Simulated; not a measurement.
# Bi2Pd2O8, PBE: a self-consistent calculation at fixed positions

Program: an electronic-structure code (development build), plane waves with its own PAW datasets. The cell is a known structure type with other elements put in, at an estimated volume. It was generated, and needn't be a real material.

## Input

Lengths are in Å, energies in eV and positions fractional. Keys for the starting density, mixing and convergence are left out.

```yaml
crystal:
  lattice:
    - [5.065523, 0.0, 0.0]
    - [0.774459, 6.244415, 0.0]
    - [-0.219387, -0.124507, 5.254755]
  atoms:
    - { symbol: Bi, position: [0.02109, 0.17346, 0.25401] }
    - { symbol: Bi, position: [0.97891, 0.82654, 0.74599] }
    - { symbol: Pd, position: [0.4956, 0.6596, 0.2456] }
    - { symbol: Pd, position: [0.5044, 0.3404, 0.7544] }
    - { symbol: O, position: [0.251, 0.3543, 0.426] }
    - { symbol: O, position: [0.749, 0.6457, 0.574] }
    - { symbol: O, position: [0.217, 0.8825, 0.43] }
    - { symbol: O, position: [0.783, 0.1175, 0.57] }
    - { symbol: O, position: [0.734, 0.3803, 0.096] }
    - { symbol: O, position: [0.266, 0.6197, 0.904] }
    - { symbol: O, position: [0.783, 0.9075, 0.053] }
    - { symbol: O, position: [0.217, 0.0925, 0.947] }
kpoints:
  mp_grid: { grid: [4, 3, 4], shift: [0.5, 0.0, 0.0] }
magnetization:
  spin_polarized: false
scf:
  occupations: { method: cold, width: 0.016 }
  lower_state_search: "off"
hamiltonian:
  pseudopotentials: { kind: paw }
  xc: pbe
basis:
  ecutwfc: 420
```

## Result

- Free energy: -43261.8572 eV per cell, -3605.1548 eV per atom (its zero depends on the PAW datasets)
- Energy extrapolated to zero smearing: -43261.8572 eV per cell
- Valence electrons: 114
- k-points at the start of the run: 24
- Spin: not polarised

Electrons near each atom are the smooth valence density's integral over a sphere (radii in Å: Bi 1.40, Pd 1.40, O 0.95). The spheres may overlap, only waves up to 11 Å⁻¹ are summed, and the values aren't ionic charges.

| Atom | Electrons |
|---|---|
| Bi 1 | 13.38 |
| Bi 2 | 13.38 |
| Pd 3 | 16.99 |
| Pd 4 | 16.99 |
| O 5 | 5.64 |
| O 6 | 5.64 |
| O 7 | 5.61 |
| O 8 | 5.61 |
| O 9 | 5.63 |
| O 10 | 5.63 |
| O 11 | 5.60 |
| O 12 | 5.60 |

Long-wave Fourier components of the smooth valence density, as its integral over the cell times exp(-iG·r), in electrons:

| h k l | d, Å | Re | Im |
|---|---|---|---|
| 0 1 0 | 6.243 | -2.97 | 0.00 |
| 0 0 1 | 5.255 | -0.08 | 0.00 |
| 1 0 0 | 5.023 | -4.28 | 0.00 |
| 1 1 0 | 4.170 | 26.7 | 0.00 |
| 0 1 -1 | 4.068 | -2.62 | 0.00 |
| 0 1 1 | 3.974 | 2.82 | 0.00 |
| 1 0 -1 | 3.703 | 1.13 | 0.00 |
| 1 -1 0 | 3.699 | 28.1 | 0.00 |
| 1 0 1 | 3.563 | -4.76 | 0.00 |
| 1 1 -1 | 3.345 | 39.4 | 0.00 |
| 1 1 1 | 3.193 | -33.0 | 0.00 |
| 0 2 0 | 3.121 | -16.4 | 0.00 |
| 1 -1 -1 | 3.046 | -30.4 | 0.00 |
| 1 -1 1 | 3.005 | 28.8 | 0.00 |

This state isn't known to be the ground state.
